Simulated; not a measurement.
# O2SSeLa2Cu2, r2SCAN: a self-consistent calculation at fixed positions

Program: an electronic-structure code (development build), plane waves with its own PAW datasets. The cell is a crystal's, with a point defect. It was generated, and needn't be a real material.

## Input

Lengths are in Å, energies in eV and positions fractional. Keys for the starting density, mixing and convergence are left out.

```yaml
crystal:
  lattice:
    - [4.115246, 0.084231, -0.10364]
    - [0.084231, 4.03843, 0.049932]
    - [-0.220893, 0.106424, 8.623795]
  atoms:
    - { symbol: O, position: [0.247483, 0.75246, 0.999195] }
    - { symbol: O, position: [0.741045, 0.246081, 0.003582] }
    - { symbol: S, position: [0.255609, 0.247754, 0.663515] }
    - { symbol: Se, position: [0.745027, 0.754328, 0.339568] }
    - { symbol: La, position: [0.234041, 0.24575, 0.146902] }
    - { symbol: La, position: [0.757531, 0.741734, 0.851459] }
    - { symbol: Cu, position: [0.248084, 0.756536, 0.494459] }
    - { symbol: Cu, position: [0.741685, 0.249998, 0.499562] }
kpoints:
  mp_grid: { grid: [5, 5, 2], shift: [0.5, 0.5, 0.0] }
magnetization:
  spin_polarized: false
scf:
  occupations: { method: fermi_dirac, width: 0.0621 }
  lower_state_search: "off"
hamiltonian:
  pseudopotentials: { kind: paw }
  xc: r2scan
basis:
  ecutwfc: 500
```

## Result

- Free energy: -33325.3930 eV per cell, -4165.6741 eV per atom (its zero depends on the PAW datasets)
- Energy extrapolated to zero smearing: -33325.3930 eV per cell
- Valence electrons: 94
- k-points at the start of the run: 26
- Spin: not polarised

Electrons near each atom are the smooth valence density's integral over a sphere (radii in Å: O 0.95, S 1.32, Se 1.40, La 1.40, Cu 1.40). The spheres may overlap, only waves up to 11 Å⁻¹ are summed, and the values aren't ionic charges.

| Atom | Electrons |
|---|---|
| O 1 | 5.73 |
| O 2 | 5.73 |
| S 3 | 5.41 |
| Se 4 | 15.27 |
| La 5 | 8.25 |
| La 6 | 8.21 |
| Cu 7 | 18.54 |
| Cu 8 | 18.53 |

Long-wave Fourier components of the smooth valence density, as its integral over the cell times exp(-iG·r), in electrons:

| h k l | d, Å | Re | Im |
|---|---|---|---|
| 0 0 1 | 8.613 | -24.4 | -8.90 |
| 0 0 2 | 4.307 | 32.6 | 9.24 |
| 1 0 0 | 4.109 | -0.54 | 8.90 |
| 0 1 0 | 4.035 | 1.14 | 8.85 |
| 1 0 -1 | 3.785 | -3.23 | -4.76 |
| 0 1 1 | 3.691 | 4.46 | -5.35 |
| 1 0 1 | 3.636 | 5.69 | -4.74 |
| 0 1 -1 | 3.618 | -5.95 | -4.12 |
| 1 0 -2 | 3.052 | 18.4 | -3.13 |
| 0 1 2 | 2.984 | -20.3 | -3.60 |
| 1 1 0 | 2.942 | 16.9 | 0.21 |
| 0 1 -2 | 2.907 | 20.9 | -3.53 |
| 1 0 2 | 2.899 | -18.6 | -3.90 |
| 0 0 3 | 2.871 | -13.7 | -3.09 |

This state isn't known to be the ground state.
